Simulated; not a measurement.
# Co2ScSn, a composed functional: a self-consistent calculation at fixed positions

Program: an electronic-structure code (development build), plane waves with its own PAW datasets. The cell is strained, with displaced atoms. It was generated, and needn't be a real material.

## Input

Lengths are in Å, energies in eV and positions fractional. Keys for the starting density, mixing and convergence are left out.

```yaml
crystal:
  lattice:
    - [-0.014006, 2.964436, 3.131604]
    - [3.10372, 0.022951, 3.094647]
    - [3.083571, 2.90733, 0.0431]
  atoms:
    - { symbol: Co, position: [0.25035, 0.252012, 0.238525], spin: 3.0 }
    - { symbol: Co, position: [0.75896, 0.735029, 0.747942], spin: 3.0 }
    - { symbol: Sc, position: [0.480582, 0.521448, 0.504105] }
    - { symbol: Sn, position: [0.002268, 0.98018, 0.011471] }
kpoints:
  mp_grid: { grid: [5, 5, 5], shift: [0, 0, 0] }
magnetization:
  spin_polarized: true
scf:
  occupations: { method: fermi_dirac }
hamiltonian:
  pseudopotentials: { kind: paw }
  xc:
    exchange: pbe
    correlation: pbe
    exx: [{ coeff: 0.316, omega: 1.126 }, { coeff: 0.048 }]
basis:
  ecutwfc: 420
```

## Result

- Free energy: -18414.3141 eV per cell, -4603.5785 eV per atom (its zero depends on the PAW datasets)
- Energy extrapolated to zero smearing: -18414.2795 eV per cell
- Valence electrons: 59
- k-points at the start of the run: 63
- Spin: collinear
- Total spin moment of the cell: about 1.7 μB

Electrons near each atom are the smooth valence density's integral over a sphere (radii in Å: Co 1.39, Sc 1.40, Sn 1.40). The spheres may overlap, only waves up to 11 Å⁻¹ are summed, and the values aren't ionic charges. The spin moments are the program's own, from other spheres that don't overlap.

| Atom | Electrons | Spin moment, μB |
|---|---|---|
| Co 1 | 16.91 | 1.24 |
| Co 2 | 16.91 | 1.26 |
| Sc 3 | 10.01 | -0.28 |
| Sn 4 | 12.70 | -0.03 |

Long-wave Fourier components of the smooth valence density, as the integral over the cell of the density times exp(-iG·r), in electrons:

| h k l | d, Å | Re | Im |
|---|---|---|---|
| 1 0 0 | 3.548 | 2.87 | -1.05 |
| 1 1 1 | 3.525 | 1.97 | 0.63 |
| 0 1 0 | 3.489 | 0.58 | 2.06 |
| 0 0 1 | 3.458 | 2.82 | -0.44 |
| 0 1 1 | 3.100 | -10.8 | -2.77 |
| 1 1 0 | 3.091 | -10.9 | 0.55 |
| 1 0 1 | 2.924 | -10.8 | -0.43 |
| 1 2 1 | 2.191 | 30.8 | 2.12 |
| 1 0 -1 | 2.187 | 30.9 | -0.48 |
| 2 1 1 | 2.153 | 30.5 | 1.01 |
| 1 -1 0 | 2.139 | 30.1 | -1.08 |
| 1 1 2 | 2.115 | 29.9 | 1.47 |
| 0 1 -1 | 2.096 | 29.6 | 0.57 |
| 2 1 0 | 1.870 | 1.06 | 0.07 |

This state isn't known to be the ground state.
